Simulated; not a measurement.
# Ta2Ge2O8, r2SCAN: a self-consistent calculation at fixed positions

Program: an electronic-structure code (development build), plane waves with its own PAW datasets. The cell is disordered. It was generated, and needn't be a real material.

## Input

Lengths are in Å, energies in eV and positions fractional. Keys for the starting density, mixing and convergence are left out.

```yaml
crystal:
  lattice:
    - [5.517903, 0.351029, 1.05414]
    - [0.300217, 4.779036, 0.073677]
    - [0.293144, 0.225988, 5.269257]
  atoms:
    - { symbol: Ta, position: [0.369564, 0.705907, 0.909709] }
    - { symbol: Ta, position: [0.273943, 0.255699, 0.539779] }
    - { symbol: Ge, position: [0.997042, 0.945804, 0.306064] }
    - { symbol: Ge, position: [0.8166, 0.560152, 0.557738] }
    - { symbol: O, position: [0.70438, 0.263804, 0.349288] }
    - { symbol: O, position: [0.020595, 0.848357, 0.689368] }
    - { symbol: O, position: [0.608824, 0.032476, 0.065528] }
    - { symbol: O, position: [0.179229, 0.284646, 0.104594] }
    - { symbol: O, position: [0.889097, 0.497913, 0.143692] }
    - { symbol: O, position: [0.008763, 0.082533, 0.933222] }
    - { symbol: O, position: [0.774264, 0.190993, 0.779195] }
    - { symbol: O, position: [0.656364, 0.982458, 0.592996] }
kpoints:
  mp_grid: { grid: [4, 4, 4], shift: [0.0, 0.0, 0.0] }
magnetization:
  spin_polarized: false
scf:
  occupations: { method: fermi_dirac }
  lower_state_search: "off"
hamiltonian:
  pseudopotentials: { kind: paw }
  xc: r2scan
basis:
  ecutwfc: 500
```

## Result

- Free energy: -33010.8977 eV per cell, -2750.9081 eV per atom (its zero depends on the PAW datasets)
- Energy extrapolated to zero smearing: -33010.7802 eV per cell
- Valence electrons: 102
- k-points at the start of the run: 36
- Spin: not polarised

Electrons near each atom are the smooth valence density's integral over a sphere (radii in Å: Ta 1.40, Ge 1.40, O 0.95). The spheres may overlap, only waves up to 11 Å⁻¹ are summed, and the values aren't ionic charges.

| Atom | Electrons |
|---|---|
| Ta 1 | 10.72 |
| Ta 2 | 10.74 |
| Ge 3 | 13.36 |
| Ge 4 | 13.35 |
| O 5 | 5.60 |
| O 6 | 5.61 |
| O 7 | 5.41 |
| O 8 | 5.52 |
| O 9 | 5.46 |
| O 10 | 5.58 |
| O 11 | 5.52 |
| O 12 | 5.62 |

Long-wave Fourier components of the smooth valence density, as its integral over the cell times exp(-iG·r), in electrons:

| h k l | d, Å | Re | Im |
|---|---|---|---|
| 1 0 0 | 5.422 | 17.9 | 10.0 |
| 0 0 1 | 5.120 | -7.71 | 2.16 |
| 0 1 0 | 4.748 | 10.2 | -6.16 |
| 1 0 1 | 4.265 | -4.74 | -18.9 |
| 1 1 0 | 3.796 | 3.72 | 0.30 |
| 0 1 1 | 3.538 | -1.68 | -0.66 |
| 0 1 -1 | 3.428 | 9.96 | 4.51 |
| 1 -1 0 | 3.384 | 4.42 | -3.37 |
| 1 1 1 | 3.376 | 11.8 | -4.29 |
| 1 0 -1 | 3.346 | -4.64 | -2.78 |
| 1 -1 1 | 3.003 | -13.4 | 14.1 |
| 1 1 -1 | 2.802 | 7.00 | -4.20 |
| 2 0 0 | 2.711 | -4.76 | 4.88 |
| 2 0 1 | 2.674 | 5.31 | -10.1 |

This state isn't known to be the ground state.
